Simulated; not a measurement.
# Mo8Te6, PBE: a self-consistent calculation at fixed positions

Program: an electronic-structure code (development build), plane waves with its own PAW datasets. The cell is a slab in vacuum. It was generated, and needn't be a real material.

## Input

Lengths are in Å, energies in eV and positions fractional. Keys for the starting density, mixing and convergence are left out.

```yaml
crystal:
  lattice:
    - [7.39707, 0.0, 0.0]
    - [0.080905, 12.110826, 0.0]
    - [0.0, 0.0, 20.77656129]
  atoms:
    - { symbol: Mo, position: [0.097077, 0.071378, 0.4328536] }
    - { symbol: Mo, position: [0.963437, 0.739319, 0.45392163] }
    - { symbol: Mo, position: [0.220921, 0.352184, 0.47551557] }
    - { symbol: Mo, position: [0.281911, 0.687057, 0.53517164] }
    - { symbol: Mo, position: [0.706149, 0.023211, 0.53408203] }
    - { symbol: Mo, position: [0.61576, 0.610374, 0.45211247] }
    - { symbol: Mo, position: [0.466191, 0.93701, 0.45261251] }
    - { symbol: Mo, position: [0.753466, 0.320381, 0.4742542] }
    - { symbol: Te, position: [0.121554, 0.906926, 0.52792171] }
    - { symbol: Te, position: [0.453088, 0.160539, 0.48738524] }
    - { symbol: Te, position: [0.955351, 0.47844, 0.49546747] }
    - { symbol: Te, position: [0.59649, 0.738359, 0.54782917] }
    - { symbol: Te, position: [0.97093, 0.233986, 0.56029703] }
    - { symbol: Te, position: [0.474844, 0.477107, 0.5671464] }
kpoints:
  mp_grid: { grid: [3, 2, 1], shift: [0.5, 0.0, 0.0] }
magnetization:
  spin_polarized: false
scf:
  occupations: { method: fermi_dirac }
hamiltonian:
  pseudopotentials: { kind: paw }
  xc: pbe
basis:
  ecutwfc: 420
```

## Result

- Free energy: -81500.1296 eV per cell, -5821.4378 eV per atom (its zero depends on the PAW datasets)
- Energy extrapolated to zero smearing: -81499.5996 eV per cell
- Valence electrons: 208
- k-points at the start of the run: 4
- Spin: not polarised

Electrons near each atom are the smooth valence density's integral over a sphere (radii in Å: Mo 1.40, Te 1.40). The spheres may overlap, only waves up to 11 Å⁻¹ are summed, and the values aren't ionic charges.

| Atom | Electrons |
|---|---|
| Mo 1 | 12.15 |
| Mo 2 | 12.19 |
| Mo 3 | 12.37 |
| Mo 4 | 12.47 |
| Mo 5 | 12.28 |
| Mo 6 | 12.35 |
| Mo 7 | 12.27 |
| Mo 8 | 12.47 |
| Te 9 | 14.09 |
| Te 10 | 14.13 |
| Te 11 | 14.28 |
| Te 12 | 14.28 |
| Te 13 | 14.06 |
| Te 14 | 13.98 |

Long-wave Fourier components of the smooth valence density, as its integral over the cell times exp(-iG·r), in electrons:

| h k l | d, Å | Re | Im |
|---|---|---|---|
| 0 0 1 | 20.777 | -198 | 1.95 |
| 0 1 0 | 12.111 | -1.47 | 0.08 |
| 0 1 1 | 10.463 | 0.59 | -5.33 |
| 0 1 -1 | 10.463 | 2.41 | 5.42 |
| 0 0 2 | 10.388 | 169 | -3.29 |
| 0 1 2 | 7.885 | 0.70 | 8.17 |
| 0 1 -2 | 7.885 | -3.87 | -9.15 |
| 1 0 0 | 7.397 | -3.94 | -0.33 |
| 1 0 1 | 6.968 | 2.51 | -4.30 |
| 1 0 -1 | 6.968 | 4.64 | 4.78 |
| 0 0 3 | 6.926 | -128 | 3.55 |
| 1 1 0 | 6.332 | 4.97 | -23.8 |
| 1 -1 0 | 6.294 | 3.34 | 5.50 |
| 1 1 1 | 6.056 | -5.05 | 32.8 |

This state isn't known to be the ground state.
